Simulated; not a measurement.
# GaHSnCa, HSE06 with spin-orbit coupling: a self-consistent calculation at fixed positions

Program: an electronic-structure code (development build), plane waves with its own PAW datasets. The cell is a known structure type with other elements put in, then strained and with its atoms displaced. It was generated, and needn't be a real material.

## Input

Lengths are in Å, energies in eV and positions fractional. Keys for the starting density, mixing and convergence are left out.

```yaml
crystal:
  lattice:
    - [2.072577, 3.655787, -0.012969]
    - [-2.232336, 3.748024, 0.022211]
    - [-0.040677, 0.006169, 4.955484]
  atoms:
    - { symbol: Ga, position: [0.629502, 0.701727, 0.578779] }
    - { symbol: H, position: [0.681764, 0.644611, 0.905103] }
    - { symbol: Sn, position: [0.400705, 0.276691, 0.432302] }
    - { symbol: Ca, position: [0.960697, 0.0238, 0.989474] }
kpoints:
  mp_grid: { grid: [3, 3, 2], shift: [0, 0, 0] }
magnetization:
  noncollinear: true
  spin_orbit: true
scf:
  occupations: { method: fermi_dirac }
hamiltonian:
  pseudopotentials: { kind: paw_fr }
  xc: hse06
basis:
  ecutwfc: 420
```

## Result

The hybrid ran on the mesh above. Its free energy and density were then corrected to a 5×5×4 mesh, by adding the change that a PBE run showed between the two meshes.

- Free energy: -11643.3880 eV per cell, -2910.8470 eV per atom (its zero depends on the PAW datasets)
- Valence electrons: 38
- k-points at the start of the run: 10
- Spin: spinor wavefunctions, with every site's spin moment under 0.01 μB

Electrons near each atom are the smooth valence density's integral over a sphere (radii in Å: Ga 1.40, H 0.66, Sn 1.40, Ca 1.40). The spheres may overlap, only waves up to 11 Å⁻¹ are summed, and the values aren't ionic charges.

| Atom | Electrons |
|---|---|
| Ga 1 | 12.43 |
| H 2 | 0.69 |
| Sn 3 | 12.55 |
| Ca 4 | 8.38 |

Long-wave Fourier components of the smooth valence density, as its integral over the cell times exp(-iG·r), in electrons:

| h k l | d, Å | Re | Im |
|---|---|---|---|
| 0 0 1 | 4.955 | -11.7 | 1.64 |
| 0 1 0 | 3.790 | 1.29 | -0.36 |
| 1 1 0 | 3.699 | -3.13 | -0.17 |
| 1 0 0 | 3.651 | -8.77 | 4.01 |
| 0 1 1 | 3.033 | 1.01 | -1.26 |
| 0 1 -1 | 2.988 | 16.4 | -0.10 |
| 1 1 1 | 2.967 | 19.4 | -0.07 |
| 1 1 -1 | 2.962 | 5.22 | 0.79 |
| 1 0 -1 | 2.958 | 22.0 | 0.42 |
| 1 0 1 | 2.921 | 10.8 | 0.34 |
| 0 0 2 | 2.478 | 13.8 | -0.56 |
| 1 2 0 | 2.180 | 17.3 | 0.01 |
| 1 -1 0 | 2.151 | 14.8 | 0.62 |
| 2 1 0 | 2.101 | 16.0 | 0.41 |

This state isn't known to be the ground state.
